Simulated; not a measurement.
# Pt4W3, PBE: a self-consistent calculation at fixed positions

Program: an electronic-structure code (development build), plane waves with its own PAW datasets. The cell is a known structure type with other elements put in, at an estimated volume. It was generated, and needn't be a real material.

## Input

Lengths are in Å, energies in eV and positions fractional. Keys for the starting density, mixing and convergence are left out.

```yaml
crystal:
  lattice:
    - [4.58272, 0.0, 0.0]
    - [0.0, 4.58272, 0.0]
    - [0.0, 0.0, 4.58272]
  atoms:
    - { symbol: Pt, position: [0.5, 0.5, 0.5] }
    - { symbol: Pt, position: [0.5, 0.0, 0.0] }
    - { symbol: Pt, position: [0.0, 0.5, 0.0] }
    - { symbol: Pt, position: [0.0, 0.0, 0.5] }
    - { symbol: W, position: [0.5, 0.5, 0.0] }
    - { symbol: W, position: [0.0, 0.5, 0.5] }
    - { symbol: W, position: [0.5, 0.0, 0.5] }
kpoints:
  mp_grid: { grid: [4, 4, 4], shift: [0.0, 0.0, 0.0] }
magnetization:
  spin_polarized: false
scf:
  occupations: { method: fermi_dirac }
  lower_state_search: "off"
hamiltonian:
  pseudopotentials: { kind: paw }
  xc: pbe
basis:
  ecutwfc: 420
```

## Result

- Free energy: -81225.4159 eV per cell, -11603.6308 eV per atom (its zero depends on the PAW datasets)
- Energy extrapolated to zero smearing: -81225.3304 eV per cell
- Valence electrons: 114
- k-points at the start of the run: 10
- Spin: not polarised

Electrons near each atom are the smooth valence density's integral over a sphere (radii in Å: Pt 1.40, W 1.40). The spheres may overlap, only waves up to 11 Å⁻¹ are summed, and the values aren't ionic charges.

| Atom | Electrons |
|---|---|
| Pt 1 | 18.74 |
| Pt 2 | 18.07 |
| Pt 3 | 18.07 |
| Pt 4 | 18.07 |
| W 5 | 14.09 |
| W 6 | 14.09 |
| W 7 | 14.09 |

Long-wave Fourier components of the smooth valence density, as its integral over the cell times exp(-iG·r), in electrons:

| h k l | d, Å | Re | Im |
|---|---|---|---|
| 0 0 1 | 4.583 | -10.2 | 0.00 |
| 0 1 0 | 4.583 | -10.2 | 0.00 |
| 1 0 0 | 4.583 | -10.2 | 0.00 |
| 0 1 1 | 3.240 | -7.96 | 0.00 |
| 0 1 -1 | 3.240 | -7.96 | 0.00 |
| 1 0 1 | 3.240 | -7.96 | 0.00 |
| 1 0 -1 | 3.240 | -7.96 | 0.00 |
| 1 1 0 | 3.240 | -7.96 | 0.00 |
| 1 -1 0 | 3.240 | -7.96 | 0.00 |
| 1 1 1 | 2.646 | -19.1 | 0.00 |
| 1 1 -1 | 2.646 | -19.1 | 0.00 |
| 1 -1 1 | 2.646 | -19.1 | 0.00 |
| 1 -1 -1 | 2.646 | -19.1 | 0.00 |
| 0 0 2 | 2.291 | 46.9 | 0.00 |

This state isn't known to be the ground state.
